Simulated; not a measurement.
# Sb2Ag2SrAs2In2O7, a composed functional: a self-consistent calculation at fixed positions

Program: an electronic-structure code (development build), plane waves with its own PAW datasets. The cell is a stack of two films. It was generated, and needn't be a real material.

## Input

Lengths are in Å, energies in eV and positions fractional. Keys for the starting density, mixing and convergence are left out.

```yaml
crystal:
  lattice:
    - [9.025354, -0.037721, 0.0524]
    - [0.589523, -4.844562, 0.076021]
    - [0.040546, -0.108963, 7.100854]
  atoms:
    - { symbol: Sb, position: [0.513623, 0.845557, 0.271817] }
    - { symbol: Sb, position: [0.896781, 0.138668, 0.150468] }
    - { symbol: Ag, position: [0.827976, 0.643813, 0.271617] }
    - { symbol: Ag, position: [0.60695, 0.266026, 0.102757] }
    - { symbol: Sr, position: [0.204229, 0.454019, 0.178261] }
    - { symbol: As, position: [0.754965, 0.839698, 0.85671] }
    - { symbol: As, position: [0.2634, 0.030757, 0.812023] }
    - { symbol: In, position: [0.956173, 0.342797, 0.591646] }
    - { symbol: In, position: [0.557079, 0.337957, 0.572739] }
    - { symbol: O, position: [0.761202, 0.129854, 0.703493] }
    - { symbol: O, position: [0.74305, 0.600416, 0.487048] }
    - { symbol: O, position: [0.266682, 0.836394, 0.574916] }
    - { symbol: O, position: [0.603799, 0.661537, 0.855764] }
    - { symbol: O, position: [0.104266, 0.250598, 0.79262] }
    - { symbol: O, position: [0.414909, 0.238659, 0.843296] }
    - { symbol: O, position: [0.938445, 0.668438, 0.851927] }
kpoints:
  mp_grid: { grid: [2, 4, 3], shift: [0.0, 0.0, 0.5] }
magnetization:
  spin_polarized: false
scf:
  occupations: { method: fermi_dirac }
  lower_state_search: "off"
hamiltonian:
  pseudopotentials: { kind: paw }
  xc: { exchange: { rpw86: 0.25, slater: 0.75 }, correlation: pbesol }
basis:
  ecutwfc: 420
```

## Result

- Free energy: -55481.7833 eV per cell, -3467.6115 eV per atom (its zero depends on the PAW datasets)
- Energy extrapolated to zero smearing: -55481.6746 eV per cell
- Valence electrons: 176
- k-points at the start of the run: 14
- Spin: not polarised

Electrons near each atom are the smooth valence density's integral over a sphere (radii in Å: Sb 1.40, Ag 1.40, Sr 1.40, As 1.40, In 1.40, O 0.95). The spheres may overlap, only waves up to 11 Å⁻¹ are summed, and the values aren't ionic charges.

| Atom | Electrons |
|---|---|
| Sb 1 | 12.97 |
| Sb 2 | 13.13 |
| Ag 3 | 18.85 |
| Ag 4 | 18.08 |
| Sr 5 | 7.90 |
| As 6 | 15.54 |
| As 7 | 15.08 |
| In 8 | 11.53 |
| In 9 | 11.29 |
| O 10 | 5.67 |
| O 11 | 5.73 |
| O 12 | 5.40 |
| O 13 | 5.61 |
| O 14 | 5.77 |
| O 15 | 5.56 |
| O 16 | 5.58 |

Long-wave Fourier components of the smooth valence density, as its integral over the cell times exp(-iG·r), in electrons:

| h k l | d, Å | Re | Im |
|---|---|---|---|
| 1 0 0 | 8.954 | -6.41 | 40.8 |
| 0 0 1 | 7.098 | 14.1 | 2.45 |
| 1 0 1 | 5.583 | 15.9 | 7.43 |
| 1 0 -1 | 5.542 | -22.4 | -0.45 |
| 0 1 0 | 4.840 | 1.21 | -11.1 |
| 1 1 0 | 4.499 | -17.9 | -11.8 |
| 2 0 0 | 4.477 | -10.9 | 4.30 |
| 0 1 1 | 4.057 | 24.4 | 8.71 |
| 1 -1 0 | 4.052 | 3.57 | -14.7 |
| 0 1 -1 | 3.944 | 6.18 | -20.9 |
| 1 1 1 | 3.856 | 2.76 | 16.1 |
| 2 0 1 | 3.800 | -0.82 | -19.6 |
| 2 0 -1 | 3.774 | -11.9 | 7.56 |
| 1 1 -1 | 3.746 | -7.80 | 20.7 |

This state isn't known to be the ground state.
